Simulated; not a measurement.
# Rb4Se6Si2, r2SCAN: a self-consistent calculation at fixed positions

Program: an electronic-structure code (development build), plane waves with its own PAW datasets. The cell is a known structure type with other elements put in, then strained and with its atoms displaced. It was generated, and needn't be a real material.

## Input

Lengths are in Å, energies in eV and positions fractional. Keys for the starting density, mixing and convergence are left out.

```yaml
crystal:
  lattice:
    - [0.047896, 7.18939, 0.106858]
    - [6.867931, -3.548536, -0.136343]
    - [-1.054013, 3.465514, -7.85829]
  atoms:
    - { symbol: Rb, position: [0.590856, 0.80975, 0.595255] }
    - { symbol: Rb, position: [0.449673, 0.224885, 0.372465] }
    - { symbol: Rb, position: [0.834414, 0.428261, 0.791441] }
    - { symbol: Rb, position: [0.182179, 0.536639, 0.177859] }
    - { symbol: Se, position: [0.089921, 0.769922, 0.579461] }
    - { symbol: Se, position: [0.868889, 0.212205, 0.364236] }
    - { symbol: Se, position: [0.316492, 0.361826, 0.781731] }
    - { symbol: Se, position: [0.744754, 0.677688, 0.191102] }
    - { symbol: Se, position: [0.200964, 0.008355, 0.025699] }
    - { symbol: Se, position: [0.72093, 0.001655, 0.022366] }
    - { symbol: Si, position: [0.119289, 0.065684, 0.80142] }
    - { symbol: Si, position: [0.885694, 0.970625, 0.202876] }
kpoints:
  mp_grid: { grid: [3, 3, 3], shift: [0.0, 0.0, 0.0] }
magnetization:
  spin_polarized: false
scf:
  occupations: { method: fermi_dirac, width: 0.0263 }
  lower_state_search: "off"
hamiltonian:
  pseudopotentials: { kind: paw }
  xc: r2scan
basis:
  ecutwfc: 500
```

## Result

- Free energy: -47268.6586 eV per cell, -3939.0549 eV per atom (its zero depends on the PAW datasets)
- Energy extrapolated to zero smearing: -47268.6586 eV per cell
- Valence electrons: 140
- k-points at the start of the run: 14
- Spin: not polarised

Electrons near each atom are the smooth valence density's integral over a sphere (radii in Å: Rb 1.40, Se 1.40, Si 1.40). The spheres may overlap, only waves up to 11 Å⁻¹ are summed, and the values aren't ionic charges.

| Atom | Electrons |
|---|---|
| Rb 1 | 7.46 |
| Rb 2 | 7.48 |
| Rb 3 | 7.47 |
| Rb 4 | 7.49 |
| Se 5 | 14.97 |
| Se 6 | 15.42 |
| Se 7 | 15.26 |
| Se 8 | 15.38 |
| Se 9 | 15.30 |
| Se 10 | 15.06 |
| Si 11 | 3.41 |
| Si 12 | 4.60 |

Long-wave Fourier components of the smooth valence density, as its integral over the cell times exp(-iG·r), in electrons:

| h k l | d, Å | Re | Im |
|---|---|---|---|
| 0 0 1 | 7.921 | 10.7 | -8.76 |
| 0 1 0 | 6.840 | 14.5 | -1.16 |
| 1 0 0 | 6.105 | 15.5 | 5.89 |
| 1 -1 1 | 5.946 | 24.5 | 5.94 |
| 1 -1 0 | 5.824 | 12.5 | -0.11 |
| 1 0 1 | 5.757 | 22.1 | -4.86 |
| 0 1 -1 | 5.523 | 11.8 | 6.08 |
| 0 1 1 | 4.888 | 16.4 | -10.8 |
| 1 0 -1 | 4.250 | -28.8 | 4.90 |
| 1 -1 2 | 4.118 | -25.4 | -10.6 |
| 1 -1 -1 | 3.998 | 8.43 | 1.04 |
| 0 0 2 | 3.961 | -0.74 | -10.5 |
| 1 0 2 | 3.911 | 0.76 | -7.13 |
| 1 1 0 | 3.865 | -3.33 | 10.6 |

This state isn't known to be the ground state.
